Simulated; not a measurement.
# Sb2YRh2, a composed functional: a self-consistent calculation at fixed positions

Program: an electronic-structure code (development build), plane waves with its own PAW datasets. The cell is a known structure type with other elements put in, at an estimated volume. It was generated, and needn't be a real material.

## Input

Lengths are in Å, energies in eV and positions fractional. Keys for the starting density, mixing and convergence are left out.

```yaml
crystal:
  lattice:
    - [0.0, 4.451496, 0.0]
    - [4.451496, 0.0, 0.0]
    - [2.225748, 2.225748, -5.499492]
  atoms:
    - { symbol: Sb, position: [0.375, 0.375, 0.25] }
    - { symbol: Sb, position: [0.625, 0.625, 0.75] }
    - { symbol: "Y", position: [0.0, 0.0, 0.0] }
    - { symbol: Rh, position: [0.75, 0.25, 0.5] }
    - { symbol: Rh, position: [0.25, 0.75, 0.5] }
kpoints:
  mp_grid: { grid: [4, 4, 4], shift: [0.0, 0.0, 0.5] }
magnetization:
  spin_polarized: false
scf:
  occupations: { method: fermi_dirac, width: 0.029 }
  lower_state_search: "off"
hamiltonian:
  pseudopotentials: { kind: paw }
  xc: { exchange: r2scan, correlation: pbesol }
basis:
  ecutwfc: 500
```

## Result

- Free energy: -29733.1097 eV per cell, -5946.6219 eV per atom (its zero depends on the PAW datasets)
- Energy extrapolated to zero smearing: -29733.1009 eV per cell
- Valence electrons: 75
- k-points at the start of the run: 11
- Spin: not polarised

Electrons near each atom are the smooth valence density's integral over a sphere (radii in Å: Sb 1.40, Y 1.40, Rh 1.40). The spheres may overlap, only waves up to 11 Å⁻¹ are summed, and the values aren't ionic charges.

| Atom | Electrons |
|---|---|
| Sb 1 | 13.35 |
| Sb 2 | 13.35 |
| Y 3 | 8.67 |
| Rh 4 | 16.38 |
| Rh 5 | 16.38 |

Long-wave Fourier components of the smooth valence density, as its integral over the cell times exp(-iG·r), in electrons:

| h k l | d, Å | Re | Im |
|---|---|---|---|
| 0 0 1 | 5.500 | -21.1 | 0.00 |
| 0 1 0 | 4.126 | -8.63 | 0.00 |
| 0 1 1 | 4.126 | -8.63 | 0.00 |
| 1 0 0 | 4.126 | -8.63 | 0.00 |
| 1 0 1 | 4.126 | -8.63 | 0.00 |
| 1 1 1 | 3.148 | 1.39 | 0.00 |
| 1 -1 0 | 3.148 | 1.39 | 0.00 |
| 0 1 2 | 2.830 | 16.7 | 0.00 |
| 0 1 -1 | 2.830 | 16.7 | 0.00 |
| 1 0 2 | 2.830 | 16.7 | 0.00 |
| 1 0 -1 | 2.830 | 16.7 | 0.00 |
| 0 0 2 | 2.750 | 7.98 | 0.00 |
| 1 1 0 | 2.732 | 24.4 | 0.00 |
| 1 1 2 | 2.732 | 24.4 | 0.00 |

This state isn't known to be the ground state.
